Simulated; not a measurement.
# Sc2Pt2, r2SCAN: a self-consistent calculation at fixed positions

Program: an electronic-structure code (development build), plane waves with its own PAW datasets. The cell is strained, with displaced atoms. It was generated, and needn't be a real material.

## Input

Lengths are in Å, energies in eV and positions fractional. Keys for the starting density, mixing and convergence are left out.

```yaml
crystal:
  lattice:
    - [6.724518, -0.047243, 0.00867]
    - [-0.023621, 3.169555, -0.036534]
    - [0.004335, -0.036534, 3.188292]
  atoms:
    - { symbol: Sc, position: [0.244117, 0.50693, 0.5158] }
    - { symbol: Sc, position: [0.756758, 0.481722, 0.514166] }
    - { symbol: Pt, position: [0.997907, 0.007429, 0.004023] }
    - { symbol: Pt, position: [0.506682, 0.008984, 0.989527] }
kpoints:
  mp_grid: { grid: [3, 6, 6], shift: [0.0, 0.0, 0.0] }
magnetization:
  spin_polarized: false
scf:
  occupations: { method: fermi_dirac }
  lower_state_search: "off"
hamiltonian:
  pseudopotentials: { kind: paw }
  xc: r2scan
basis:
  ecutwfc: 500
```

## Result

- Free energy: -29360.0115 eV per cell, -7340.0029 eV per atom (its zero depends on the PAW datasets)
- Energy extrapolated to zero smearing: -29359.9903 eV per cell
- Valence electrons: 58
- k-points at the start of the run: 56
- Spin: not polarised

Electrons near each atom are the smooth valence density's integral over a sphere (radii in Å: Sc 1.40, Pt 1.40). The spheres may overlap, only waves up to 11 Å⁻¹ are summed, and the values aren't ionic charges.

| Atom | Electrons |
|---|---|
| Sc 1 | 9.66 |
| Sc 2 | 9.73 |
| Pt 3 | 17.19 |
| Pt 4 | 17.11 |

Long-wave Fourier components of the smooth valence density, as its integral over the cell times exp(-iG·r), in electrons:

| h k l | d, Å | Re | Im |
|---|---|---|---|
| 1 0 0 | 6.724 | 0.75 | 0.90 |
| 2 0 0 | 3.362 | 10.3 | -0.63 |
| 0 0 1 | 3.188 | 9.84 | 1.74 |
| 0 1 0 | 3.169 | 9.77 | -1.67 |
| 1 0 1 | 2.883 | -0.41 | -0.36 |
| 1 -1 0 | 2.882 | -1.45 | 0.52 |
| 1 0 -1 | 2.878 | -0.48 | 1.48 |
| 1 1 0 | 2.850 | 0.52 | 0.67 |
| 2 -1 0 | 2.323 | 25.7 | -0.03 |
| 2 0 1 | 2.316 | 25.7 | -1.10 |
| 2 0 -1 | 2.310 | 25.5 | 0.07 |
| 2 1 0 | 2.289 | 25.3 | -0.98 |
| 0 1 -1 | 2.273 | 25.0 | 0.10 |
| 3 0 0 | 2.241 | -1.06 | 1.28 |

This state isn't known to be the ground state.
